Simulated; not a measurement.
# Pd4Y2In2, PBE: a self-consistent calculation at fixed positions

Program: an electronic-structure code (development build), plane waves with its own PAW datasets. The cell is a known structure type with other elements put in, then strained and with its atoms displaced. It was generated, and needn't be a real material.

## Input

Lengths are in Å, energies in eV and positions fractional. Keys for the starting density, mixing and convergence are left out.

```yaml
crystal:
  lattice:
    - [2.275027, 3.94821, 0.00505]
    - [-2.277392, 3.949576, 0.014249]
    - [-0.018285, 0.022148, 9.093623]
  atoms:
    - { symbol: Pd, position: [0.311791, 0.327792, 0.573859] }
    - { symbol: Pd, position: [0.673927, 0.622738, 0.08176] }
    - { symbol: Pd, position: [0.350302, 0.327458, 0.921174] }
    - { symbol: Pd, position: [0.666432, 0.676253, 0.432589] }
    - { symbol: "Y", position: [0.325428, 0.352632, 0.240293] }
    - { symbol: "Y", position: [0.662183, 0.695149, 0.746602] }
    - { symbol: In, position: [0.968344, 0.00736, 0.004499] }
    - { symbol: In, position: [0.008292, 0.986455, 0.504722] }
kpoints:
  mp_grid: { grid: [5, 5, 2], shift: [0.5, 0.5, 0.0] }
magnetization:
  spin_polarized: false
scf:
  occupations: { method: fermi_dirac }
  lower_state_search: "off"
hamiltonian:
  pseudopotentials: { kind: paw }
  xc: pbe
basis:
  ecutwfc: 420
```

## Result

- Free energy: -46790.4155 eV per cell, -5848.8019 eV per atom (its zero depends on the PAW datasets)
- Energy extrapolated to zero smearing: -46790.3435 eV per cell
- Valence electrons: 120
- k-points at the start of the run: 26
- Spin: not polarised

Electrons near each atom are the smooth valence density's integral over a sphere (radii in Å: Pd 1.40, Y 1.40, In 1.40). The spheres may overlap, only waves up to 11 Å⁻¹ are summed, and the values aren't ionic charges.

| Atom | Electrons |
|---|---|
| Pd 1 | 17.40 |
| Pd 2 | 17.41 |
| Pd 3 | 17.39 |
| Pd 4 | 17.39 |
| Y 5 | 8.83 |
| Y 6 | 8.84 |
| In 7 | 11.70 |
| In 8 | 11.68 |

Long-wave Fourier components of the smooth valence density, as the integral over the cell of the density times exp(-iG·r), in electrons:

| h k l | d, Å | Re | Im |
|---|---|---|---|
| 0 0 1 | 9.094 | -0.55 | 0.39 |
| 0 0 2 | 4.547 | 39.3 | -3.47 |
| 1 1 0 | 3.949 | -15.5 | 0.77 |
| 0 1 0 | 3.945 | -17.2 | -1.13 |
| 1 0 0 | 3.943 | -15.2 | 1.37 |
| 1 1 1 | 3.629 | -4.78 | -0.95 |
| 0 1 1 | 3.627 | 6.28 | -1.16 |
| 1 0 -1 | 3.619 | -12.1 | 3.73 |
| 1 0 1 | 3.616 | 8.28 | 2.41 |
| 1 1 -1 | 3.616 | 16.1 | 4.78 |
| 0 1 -1 | 3.611 | -12.2 | -7.27 |
| 0 0 3 | 3.031 | -4.86 | 0.26 |
| 1 1 2 | 2.989 | 3.83 | -0.96 |
| 0 1 2 | 2.989 | 5.09 | 1.51 |

This state isn't known to be the ground state.
